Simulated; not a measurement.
# CoF6Cs2Tl, a composed functional: a self-consistent calculation at fixed positions

Program: an electronic-structure code (development build), plane waves with its own PAW datasets. The cell is a known structure type with other elements put in, at an estimated volume. It was generated, and needn't be a real material.

## Input

Lengths are in Å, energies in eV and positions fractional. Keys for the starting density, mixing and convergence are left out.

```yaml
crystal:
  lattice:
    - [0.0, 4.5479125, 4.5479125]
    - [4.5479125, 0.0, 4.5479125]
    - [4.5479125, 4.5479125, 0.0]
  atoms:
    - { symbol: Co, position: [0.0, 0.0, 0.0] }
    - { symbol: F, position: [0.79, 0.21, 0.21] }
    - { symbol: F, position: [0.21, 0.79, 0.21] }
    - { symbol: F, position: [0.21, 0.79, 0.79] }
    - { symbol: F, position: [0.79, 0.21, 0.79] }
    - { symbol: F, position: [0.21, 0.21, 0.79] }
    - { symbol: F, position: [0.79, 0.79, 0.21] }
    - { symbol: Cs, position: [0.25, 0.25, 0.25] }
    - { symbol: Cs, position: [0.75, 0.75, 0.75] }
    - { symbol: Tl, position: [0.5, 0.5, 0.5] }
kpoints:
  mp_grid: { grid: [4, 4, 4], shift: [0.0, 0.0, 0.0] }
magnetization:
  spin_polarized: false
scf:
  occupations: { method: fermi_dirac }
  lower_state_search: "off"
hamiltonian:
  pseudopotentials: { kind: paw }
  xc: { exchange: r2scan, correlation: pbe }
basis:
  ecutwfc: 500
```

## Result

- Free energy: -32825.2544 eV per cell, -3282.5254 eV per atom (its zero depends on the PAW datasets)
- Energy extrapolated to zero smearing: -32825.2544 eV per cell
- Valence electrons: 90
- k-points at the start of the run: 8
- Spin: not polarised

Electrons near each atom are the smooth valence density's integral over a sphere (radii in Å: Co 1.39, F 0.96, Cs 1.40, Tl 1.40). The spheres may overlap, only waves up to 11 Å⁻¹ are summed, and the values aren't ionic charges.

| Atom | Electrons |
|---|---|
| Co 1 | 17.36 |
| F 2 | 6.73 |
| F 3 | 6.73 |
| F 4 | 6.73 |
| F 5 | 6.73 |
| F 6 | 6.73 |
| F 7 | 6.73 |
| Cs 8 | 6.69 |
| Cs 9 | 6.69 |
| Tl 10 | 11.12 |

Long-wave Fourier components of the smooth valence density, as its integral over the cell times exp(-iG·r), in electrons:

| h k l | d, Å | Re | Im |
|---|---|---|---|
| 0 0 1 | 5.252 | 14.6 | 0.00 |
| 0 1 0 | 5.252 | 14.6 | 0.00 |
| 1 0 0 | 5.252 | 14.6 | 0.00 |
| 1 1 1 | 5.252 | 14.6 | 0.00 |
| 0 1 1 | 4.548 | 27.6 | 0.00 |
| 1 0 1 | 4.548 | 27.6 | 0.00 |
| 1 1 0 | 4.548 | 27.6 | 0.00 |
| 1 2 1 | 3.216 | 18.3 | 0.00 |
| 2 1 1 | 3.216 | 18.3 | 0.00 |
| 0 1 -1 | 3.216 | 18.3 | 0.00 |
| 1 0 -1 | 3.216 | 18.3 | 0.00 |
| 1 1 2 | 3.216 | 18.3 | 0.00 |
| 1 -1 0 | 3.216 | 18.3 | 0.00 |
| 0 1 2 | 2.743 | 3.45 | 0.00 |

This state isn't known to be the ground state.
